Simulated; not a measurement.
# Sr2ZnN2, PBE: a self-consistent calculation at fixed positions

Program: an electronic-structure code (development build), plane waves with its own PAW datasets. The cell is a known structure type with other elements put in, at an estimated volume. It was generated, and needn't be a real material.

## Input

Lengths are in Å, energies in eV and positions fractional. Keys for the starting density, mixing and convergence are left out.

```yaml
crystal:
  lattice:
    - [0.0, 3.995836, 0.0]
    - [3.995836, 0.0, 0.0]
    - [1.997918, 1.997918, -6.281989]
  atoms:
    - { symbol: Sr, position: [0.3443, 0.3443, 0.3114] }
    - { symbol: Sr, position: [0.6557, 0.6557, 0.6886] }
    - { symbol: Zn, position: [0.0, 0.0, 0.0] }
    - { symbol: "N", position: [0.1411, 0.1411, 0.7178] }
    - { symbol: "N", position: [0.8589, 0.8589, 0.2822] }
kpoints:
  mp_grid: { grid: [5, 5, 3], shift: [0.0, 0.0, 0.5] }
magnetization:
  spin_polarized: false
scf:
  occupations: { method: fermi_dirac, width: 0.031 }
  lower_state_search: "off"
hamiltonian:
  pseudopotentials: { kind: paw }
  xc: pbe
basis:
  ecutwfc: 420
```

## Result

- Free energy: -11178.1287 eV per cell, -2235.6257 eV per atom (its zero depends on the PAW datasets)
- Energy extrapolated to zero smearing: -11178.1287 eV per cell
- Valence electrons: 42
- k-points at the start of the run: 24
- Spin: not polarised

Electrons near each atom are the smooth valence density's integral over a sphere (radii in Å: Sr 1.40, Zn 1.40, N 1.02). The spheres may overlap, only waves up to 11 Å⁻¹ are summed, and the values aren't ionic charges.

| Atom | Electrons |
|---|---|
| Sr 1 | 8.07 |
| Sr 2 | 8.07 |
| Zn 3 | 12.24 |
| N 4 | 4.78 |
| N 5 | 4.78 |

Long-wave Fourier components of the smooth valence density, as its integral over the cell times exp(-iG·r), in electrons:

| h k l | d, Å | Re | Im |
|---|---|---|---|
| 0 0 1 | 6.282 | 2.81 | 0.00 |
| 0 1 0 | 3.808 | 8.09 | 0.00 |
| 0 1 1 | 3.808 | 8.09 | 0.00 |
| 1 0 0 | 3.808 | 8.09 | 0.00 |
| 1 0 1 | 3.808 | 8.09 | 0.00 |
| 0 0 2 | 3.141 | -5.45 | 0.00 |
| 0 1 2 | 2.891 | 10.9 | 0.00 |
| 0 1 -1 | 2.891 | 10.9 | 0.00 |
| 1 0 2 | 2.891 | 10.9 | 0.00 |
| 1 0 -1 | 2.891 | 10.9 | 0.00 |
| 1 1 1 | 2.825 | 23.3 | 0.00 |
| 1 -1 0 | 2.825 | 23.3 | 0.00 |
| 1 1 0 | 2.577 | 3.49 | 0.00 |
| 1 1 2 | 2.577 | 3.49 | 0.00 |

This state isn't known to be the ground state.
